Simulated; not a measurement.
# Pd2Ge2Th, HSE06 with spin-orbit coupling: a self-consistent calculation at fixed positions

Program: an electronic-structure code (development build), plane waves with its own PAW datasets. The cell is a known structure type with other elements put in, at an estimated volume. It was generated, and needn't be a real material.

## Input

Lengths are in Å, energies in eV and positions fractional. Keys for the starting density, mixing and convergence are left out.

```yaml
crystal:
  lattice:
    - [0.0, 4.290513, 0.0]
    - [4.290513, 0.0, 0.0]
    - [2.145257, 2.145257, -5.082624]
  atoms:
    - { symbol: Pd, position: [0.75, 0.25, 0.5] }
    - { symbol: Pd, position: [0.25, 0.75, 0.5] }
    - { symbol: Ge, position: [0.375, 0.375, 0.25] }
    - { symbol: Ge, position: [0.625, 0.625, 0.75] }
    - { symbol: Th, position: [0.0, 0.0, 0.0] }
kpoints:
  mp_grid: { grid: [3, 3, 2], shift: [0, 0, 0] }
magnetization:
  noncollinear: true
  spin_orbit: true
scf:
  occupations: { method: fermi_dirac }
hamiltonian:
  pseudopotentials: { kind: paw_fr }
  xc: hse06
basis:
  ecutwfc: 420
```

## Result

The hybrid ran on the mesh above. Its free energy and density were then corrected to a 5×5×4 mesh, by adding the change that a PBE run showed between the two meshes.

- Free energy: -35811.9335 eV per cell, -7162.3867 eV per atom (its zero depends on the PAW datasets)
- Valence electrons: 76
- k-points at the start of the run: 8
- Spin: spinor wavefunctions, with every site's spin moment under 0.01 μB

Electrons near each atom are the smooth valence density's integral over a sphere (radii in Å: Pd 1.40, Ge 1.40, Th 1.40). The spheres may overlap, only waves up to 11 Å⁻¹ are summed, and the values aren't ionic charges.

| Atom | Electrons |
|---|---|
| Pd 1 | 17.60 |
| Pd 2 | 17.60 |
| Ge 3 | 13.29 |
| Ge 4 | 13.29 |
| Th 5 | 8.39 |

Long-wave Fourier components of the smooth valence density, as its integral over the cell times exp(-iG·r), in electrons:

| h k l | d, Å | Re | Im |
|---|---|---|---|
| 0 0 1 | 5.083 | -23.0 | 0.00 |
| 0 1 0 | 3.953 | -9.78 | 0.00 |
| 0 1 1 | 3.953 | -9.77 | 0.00 |
| 1 0 0 | 3.953 | -9.78 | 0.00 |
| 1 0 1 | 3.953 | -9.77 | 0.00 |
| 1 1 1 | 3.034 | -0.41 | 0.00 |
| 1 -1 0 | 3.034 | -0.42 | 0.00 |
| 0 1 2 | 2.659 | 15.5 | 0.00 |
| 0 1 -1 | 2.659 | 15.5 | 0.00 |
| 1 0 2 | 2.659 | 15.5 | 0.00 |
| 1 0 -1 | 2.659 | 15.5 | 0.00 |
| 1 1 0 | 2.605 | 23.3 | 0.00 |
| 1 1 2 | 2.605 | 23.2 | 0.00 |
| 1 -1 1 | 2.605 | 23.2 | 0.00 |

This state isn't known to be the ground state.
